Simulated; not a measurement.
# C2N8Tb2, RPBE: a self-consistent calculation at fixed positions

Program: an electronic-structure code (development build), plane waves with its own PAW datasets. The cell is a known structure type with other elements put in, at an estimated volume. It was generated, and needn't be a real material.

## Input

Lengths are in Å, energies in eV and positions fractional. Keys for the starting density, mixing and convergence are left out.

```yaml
crystal:
  lattice:
    - [-3.349536, 3.349536, 2.985765]
    - [3.349536, -3.349536, 2.985765]
    - [3.349536, 3.349536, -2.985765]
  atoms:
    - { symbol: C, position: [0.5, 0.5, 0.0] }
    - { symbol: C, position: [0.25, 0.75, 0.5] }
    - { symbol: "N", position: [0.511, 0.33, 0.181] }
    - { symbol: "N", position: [0.08, 0.399, 0.319] }
    - { symbol: "N", position: [0.149, 0.33, 0.819] }
    - { symbol: "N", position: [0.08, 0.761, 0.681] }
    - { symbol: "N", position: [0.239, 0.92, 0.319] }
    - { symbol: "N", position: [0.67, 0.489, 0.819] }
    - { symbol: "N", position: [0.601, 0.92, 0.681] }
    - { symbol: "N", position: [0.67, 0.851, 0.181] }
    - { symbol: Tb, position: [0.0, 0.0, 0.0] }
    - { symbol: Tb, position: [0.75, 0.25, 0.5] }
kpoints:
  mp_grid: { grid: [4, 4, 4], shift: [0.5, 0.5, 0.5] }
magnetization:
  spin_polarized: false
scf:
  occupations: { method: fermi_dirac }
  lower_state_search: "off"
hamiltonian:
  pseudopotentials: { kind: paw }
  xc: rpbe
basis:
  ecutwfc: 420
```

## Result

- Free energy: -23477.0315 eV per cell, -1956.4193 eV per atom (its zero depends on the PAW datasets)
- Energy extrapolated to zero smearing: -23476.5147 eV per cell
- Valence electrons: 86
- k-points at the start of the run: 11
- Spin: not polarised

Electrons near each atom are the smooth valence density's integral over a sphere (radii in Å: C 1.06, N 1.02, Tb 1.40). The spheres may overlap, only waves up to 11 Å⁻¹ are summed, and the values aren't ionic charges.

| Atom | Electrons |
|---|---|
| C 1 | 4.21 |
| C 2 | 4.21 |
| N 3 | 4.72 |
| N 4 | 4.72 |
| N 5 | 4.72 |
| N 6 | 4.72 |
| N 7 | 4.72 |
| N 8 | 4.72 |
| N 9 | 4.72 |
| N 10 | 4.72 |
| Tb 11 | 17.41 |
| Tb 12 | 17.41 |

Long-wave Fourier components of the smooth valence density, as its integral over the cell times exp(-iG·r), in electrons:

| h k l | d, Å | Re | Im |
|---|---|---|---|
| 0 1 0 | 4.458 | 10.4 | -10.4 |
| 1 0 -1 | 4.458 | 10.4 | -10.4 |
| 0 1 -1 | 4.458 | 10.4 | 10.4 |
| 1 0 0 | 4.458 | 10.4 | 10.4 |
| 1 -1 -1 | 3.349 | 34.7 | 0.00 |
| 1 -1 1 | 3.349 | 34.7 | 0.00 |
| 0 1 1 | 2.678 | 3.79 | 3.79 |
| 0 1 -2 | 2.678 | 3.79 | -3.79 |
| 1 0 1 | 2.678 | 3.79 | -3.79 |
| 1 0 -2 | 2.678 | 3.79 | 3.79 |
| 1 -2 0 | 2.678 | 3.79 | -3.79 |
| 1 -2 1 | 2.678 | 3.79 | 3.79 |
| 2 -1 0 | 2.678 | 3.79 | -3.79 |
| 2 -1 -1 | 2.678 | 3.79 | 3.79 |

This state isn't known to be the ground state.
